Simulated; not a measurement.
# K2SBr6, PBE: a self-consistent calculation at fixed positions

Program: an electronic-structure code (development build), plane waves with its own PAW datasets. The cell is a known structure type with other elements put in, then strained and with its atoms displaced. It was generated, and needn't be a real material.

## Input

Lengths are in Å, energies in eV and positions fractional. Keys for the starting density, mixing and convergence are left out.

```yaml
crystal:
  lattice:
    - [0.099012, 5.316483, 5.416335]
    - [5.276888, 0.0882, 5.427147]
    - [5.229443, 5.27985, 0.135645]
  atoms:
    - { symbol: K, position: [0.217104, 0.249821, 0.280105] }
    - { symbol: K, position: [0.756014, 0.812164, 0.654244] }
    - { symbol: S, position: [0.00828, 0.99151, 0.004349] }
    - { symbol: Br, position: [0.730819, 0.289201, 0.251649] }
    - { symbol: Br, position: [0.266259, 0.736944, 0.21998] }
    - { symbol: Br, position: [0.233716, 0.703082, 0.791959] }
    - { symbol: Br, position: [0.746069, 0.258857, 0.728635] }
    - { symbol: Br, position: [0.198776, 0.2451, 0.789507] }
    - { symbol: Br, position: [0.785934, 0.750231, 0.232451] }
kpoints:
  mp_grid: { grid: [3, 3, 3], shift: [0.0, 0.5, 0.0] }
magnetization:
  spin_polarized: false
scf:
  occupations: { method: fermi_dirac, width: 0.1006 }
  lower_state_search: "off"
hamiltonian:
  pseudopotentials: { kind: paw }
  xc: pbe
basis:
  ecutwfc: 420
```

## Result

- Free energy: -20682.9605 eV per cell, -2298.1067 eV per atom (its zero depends on the PAW datasets)
- Energy extrapolated to zero smearing: -20682.9536 eV per cell
- Valence electrons: 66
- k-points at the start of the run: 14
- Spin: not polarised

Electrons near each atom are the smooth valence density's integral over a sphere (radii in Å: K 1.40, S 1.32, Br 1.40). The spheres may overlap, only waves up to 11 Å⁻¹ are summed, and the values aren't ionic charges.

| Atom | Electrons |
|---|---|
| K 1 | 7.78 |
| K 2 | 7.79 |
| S 3 | 4.96 |
| Br 4 | 5.95 |
| Br 5 | 5.98 |
| Br 6 | 5.94 |
| Br 7 | 5.96 |
| Br 8 | 6.05 |
| Br 9 | 6.04 |

Long-wave Fourier components of the smooth valence density, as its integral over the cell times exp(-iG·r), in electrons:

| h k l | d, Å | Re | Im |
|---|---|---|---|
| 1 1 1 | 6.208 | 6.01 | 0.12 |
| 0 1 0 | 6.072 | 3.92 | -0.48 |
| 1 0 0 | 6.054 | 8.75 | 0.25 |
| 0 0 1 | 6.001 | 2.80 | -1.57 |
| 1 1 0 | 5.351 | 1.61 | 1.99 |
| 1 0 1 | 5.253 | 1.71 | -6.05 |
| 0 1 1 | 5.202 | 0.75 | 2.37 |
| 2 1 1 | 3.793 | 7.42 | 1.69 |
| 1 2 1 | 3.783 | 7.43 | -0.17 |
| 1 1 2 | 3.714 | 5.68 | 1.16 |
| 0 1 -1 | 3.706 | 3.81 | -1.94 |
| 1 0 -1 | 3.680 | 6.39 | -5.54 |
| 1 -1 0 | 3.679 | 6.62 | 2.91 |
| 2 2 1 | 3.262 | 0.54 | -0.53 |

This state isn't known to be the ground state.
